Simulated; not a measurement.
# Tb2Ru6B3Ga, a composed functional: a self-consistent calculation at fixed positions

Program: an electronic-structure code (development build), plane waves with its own PAW datasets. The cell is a crystal's, with a point defect. It was generated, and needn't be a real material.

## Input

Lengths are in Å, energies in eV and positions fractional. Keys for the starting density, mixing and convergence are left out.

```yaml
crystal:
  lattice:
    - [5.638468, 0.023043, -0.00125]
    - [-2.799278, 4.889478, 0.002303]
    - [-0.00137, 0.002123, 6.089958]
  atoms:
    - { symbol: Tb, position: [0.003852, 0.003532, 0.006628] }
    - { symbol: Tb, position: [0.000358, 0.9963, 0.504083] }
    - { symbol: Ru, position: [0.499104, 0.984992, 0.251999] }
    - { symbol: Ru, position: [0.503625, 0.007456, 0.746774] }
    - { symbol: Ru, position: [0.498291, 0.489391, 0.242169] }
    - { symbol: Ru, position: [0.502043, 0.497321, 0.746222] }
    - { symbol: Ru, position: [0.001066, 0.498495, 0.24526] }
    - { symbol: Ru, position: [0.005802, 0.505795, 0.735265] }
    - { symbol: B, position: [0.331627, 0.66345, 0.008622] }
    - { symbol: Ga, position: [0.341801, 0.672904, 0.496882] }
    - { symbol: B, position: [0.659458, 0.326634, 0.999753] }
    - { symbol: B, position: [0.670716, 0.337467, 0.501829] }
kpoints:
  mp_grid: { grid: [4, 4, 3], shift: [0.5, 0.5, 0.0] }
magnetization:
  spin_polarized: false
scf:
  occupations: { method: fermi_dirac }
  lower_state_search: "off"
hamiltonian:
  pseudopotentials: { kind: paw }
  xc:
    exchange: { pbe: { weight: 1.0, kappa: 0.88, mu: 0.2687 } }
    correlation: pbesol
basis:
  ecutwfc: 420
```

## Result

- Free energy: -59849.4943 eV per cell, -4987.4579 eV per atom (its zero depends on the PAW datasets)
- Energy extrapolated to zero smearing: -59848.7006 eV per cell
- Valence electrons: 156
- k-points at the start of the run: 24
- Spin: not polarised

Electrons near each atom are the smooth valence density's integral over a sphere (radii in Å: Tb 1.40, Ru 1.40, B 1.15, Ga 1.40). The spheres may overlap, only waves up to 11 Å⁻¹ are summed, and the values aren't ionic charges.

| Atom | Electrons |
|---|---|
| Tb 1 | 16.90 |
| Tb 2 | 16.95 |
| Ru 3 | 15.57 |
| Ru 4 | 15.47 |
| Ru 5 | 15.50 |
| Ru 6 | 15.48 |
| Ru 7 | 15.47 |
| Ru 8 | 15.47 |
| B 9 | 3.03 |
| Ga 10 | 14.10 |
| B 11 | 3.01 |
| B 12 | 3.06 |

Long-wave Fourier components of the smooth valence density, as its integral over the cell times exp(-iG·r), in electrons:

| h k l | d, Å | Re | Im |
|---|---|---|---|
| 0 0 1 | 6.090 | -10.3 | -0.64 |
| 1 0 0 | 4.905 | -4.99 | -8.17 |
| 0 1 0 | 4.901 | -4.12 | 7.79 |
| 1 -1 0 | 4.870 | -4.26 | 7.30 |
| 1 0 -1 | 3.820 | 4.46 | 6.74 |
| 1 0 1 | 3.820 | 3.33 | 6.49 |
| 0 1 1 | 3.819 | 4.77 | -8.28 |
| 0 1 -1 | 3.817 | 3.15 | -8.19 |
| 1 -1 -1 | 3.805 | 3.99 | -6.96 |
| 1 -1 1 | 3.802 | 6.98 | -7.07 |
| 0 0 2 | 3.045 | -21.6 | -5.45 |
| 1 1 0 | 2.837 | 16.2 | 0.09 |
| 2 -1 0 | 2.819 | 16.1 | -0.53 |
| 1 -2 0 | 2.817 | 16.4 | 2.54 |

This state isn't known to be the ground state.
